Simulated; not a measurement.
# CsSbF6, r2SCAN: a self-consistent calculation at fixed positions

Program: an electronic-structure code (development build), plane waves with its own PAW datasets. The cell is strained, with displaced atoms. It was generated, and needn't be a real material.

## Input

Lengths are in Å, energies in eV and positions fractional. Keys for the starting density, mixing and convergence are left out.

```yaml
crystal:
  lattice:
    - [3.763672, 2.19152, 2.677083]
    - [-3.909061, 2.257662, 2.830935]
    - [-0.015413, -4.461961, 2.764598]
  atoms:
    - { symbol: Cs, position: [0.4777, 0.518038, 0.489526] }
    - { symbol: Sb, position: [0.014604, 0.002977, 0.976733] }
    - { symbol: F, position: [0.174002, 0.261901, 0.927945] }
    - { symbol: F, position: [0.920057, 0.182489, 0.284577] }
    - { symbol: F, position: [0.280375, 0.918022, 0.200141] }
    - { symbol: F, position: [0.810647, 0.714463, 0.069849] }
    - { symbol: F, position: [0.068344, 0.782073, 0.719179] }
    - { symbol: F, position: [0.709476, 0.073057, 0.813584] }
kpoints:
  mp_grid: { grid: [4, 4, 4], shift: [0.5, 0.5, 0.0] }
magnetization:
  spin_polarized: false
scf:
  occupations: { method: fermi_dirac }
  lower_state_search: "off"
hamiltonian:
  pseudopotentials: { kind: paw }
  xc: r2scan
basis:
  ecutwfc: 500
```

## Result

- Free energy: -17045.8448 eV per cell, -2130.7306 eV per atom (its zero depends on the PAW datasets)
- Energy extrapolated to zero smearing: -17045.8448 eV per cell
- Valence electrons: 66
- k-points at the start of the run: 32
- Spin: not polarised

Electrons near each atom are the smooth valence density's integral over a sphere (radii in Å: Cs 1.40, Sb 1.40, F 0.96). The spheres may overlap, only waves up to 11 Å⁻¹ are summed, and the values aren't ionic charges.

| Atom | Electrons |
|---|---|
| Cs 1 | 6.69 |
| Sb 2 | 16.01 |
| F 3 | 7.04 |
| F 4 | 6.78 |
| F 5 | 6.83 |
| F 6 | 6.79 |
| F 7 | 6.86 |
| F 8 | 6.85 |

Long-wave Fourier components of the smooth valence density, as its integral over the cell times exp(-iG·r), in electrons:

| h k l | d, Å | Re | Im |
|---|---|---|---|
| 0 1 0 | 5.292 | 19.5 | 1.14 |
| 0 0 1 | 5.208 | 19.3 | 1.08 |
| 1 0 0 | 5.071 | 19.9 | -1.14 |
| 0 1 -1 | 3.883 | 16.6 | -1.62 |
| 1 -1 0 | 3.834 | 14.8 | 0.23 |
| 1 0 -1 | 3.825 | 16.7 | -1.53 |
| 0 1 1 | 3.562 | 14.2 | 0.04 |
| 1 1 0 | 3.510 | 13.5 | -0.92 |
| 1 0 1 | 3.468 | 13.7 | 2.01 |
| 1 -1 -1 | 3.104 | 11.5 | -2.01 |
| 1 1 -1 | 3.095 | 11.6 | -1.30 |
| 1 -1 1 | 3.071 | 12.2 | -1.02 |
| 1 1 1 | 2.756 | -19.5 | -2.30 |
| 0 2 0 | 2.646 | -2.04 | -3.73 |

This state isn't known to be the ground state.
